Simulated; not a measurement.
# Ca2Ge2Ti2, PBE: a self-consistent calculation at fixed positions

Program: an electronic-structure code (development build), plane waves with its own PAW datasets. The cell is a known structure type with other elements put in, then strained and with its atoms displaced. It was generated, and needn't be a real material.

## Input

Lengths are in Å, energies in eV and positions fractional. Keys for the starting density, mixing and convergence are left out.

```yaml
crystal:
  lattice:
    - [3.990461, -0.006993, 0.098862]
    - [-0.006993, 3.923878, 0.081233]
    - [0.185863, 0.15272, 7.859471]
  atoms:
    - { symbol: Ca, position: [0.283621, 0.247463, 0.671082] }
    - { symbol: Ca, position: [0.761835, 0.786522, 0.360284] }
    - { symbol: Ge, position: [0.294093, 0.30334, 0.298372] }
    - { symbol: Ge, position: [0.85795, 0.74539, 0.755604] }
    - { symbol: Ti, position: [0.741992, 0.263552, 0.943594] }
    - { symbol: Ti, position: [0.259694, 0.780567, 0.967155] }
kpoints:
  mp_grid: { grid: [5, 5, 3], shift: [0.5, 0.0, 0.0] }
magnetization:
  spin_polarized: false
scf:
  occupations: { method: methfessel_paxton, width: 0.1051 }
  lower_state_search: "off"
hamiltonian:
  pseudopotentials: { kind: paw }
  xc: pbe
basis:
  ecutwfc: 420
```

## Result

- Free energy: -17223.0296 eV per cell, -2870.5049 eV per atom (its zero depends on the PAW datasets)
- Energy extrapolated to zero smearing: -17223.0292 eV per cell
- Valence electrons: 72
- k-points at the start of the run: 38
- Spin: not polarised

Electrons near each atom are the smooth valence density's integral over a sphere (radii in Å: Ca 1.40, Ge 1.40, Ti 1.40). The spheres may overlap, only waves up to 11 Å⁻¹ are summed, and the values aren't ionic charges.

| Atom | Electrons |
|---|---|
| Ca 1 | 8.81 |
| Ca 2 | 8.58 |
| Ge 3 | 12.92 |
| Ge 4 | 13.49 |
| Ti 5 | 11.05 |
| Ti 6 | 10.95 |

Long-wave Fourier components of the smooth valence density, as its integral over the cell times exp(-iG·r), in electrons:

| h k l | d, Å | Re | Im |
|---|---|---|---|
| 0 0 1 | 7.848 | 7.67 | 7.68 |
| 1 0 0 | 3.987 | 2.11 | -1.97 |
| 0 0 2 | 3.924 | -10.7 | 17.5 |
| 0 1 0 | 3.921 | -1.40 | 0.24 |
| 1 0 1 | 3.626 | -8.21 | 9.71 |
| 0 1 1 | 3.566 | -7.58 | 4.77 |
| 1 0 -1 | 3.487 | 9.20 | -5.73 |
| 0 1 -1 | 3.453 | 9.37 | 0.58 |
| 1 0 2 | 2.867 | -10.6 | 0.78 |
| 0 1 2 | 2.831 | -0.12 | 0.34 |
| 1 -1 0 | 2.803 | 13.2 | -7.79 |
| 1 1 0 | 2.789 | -11.8 | 11.6 |
| 1 0 -2 | 2.731 | 2.62 | 0.92 |
| 0 1 -2 | 2.720 | 6.44 | 1.24 |

This state isn't known to be the ground state.
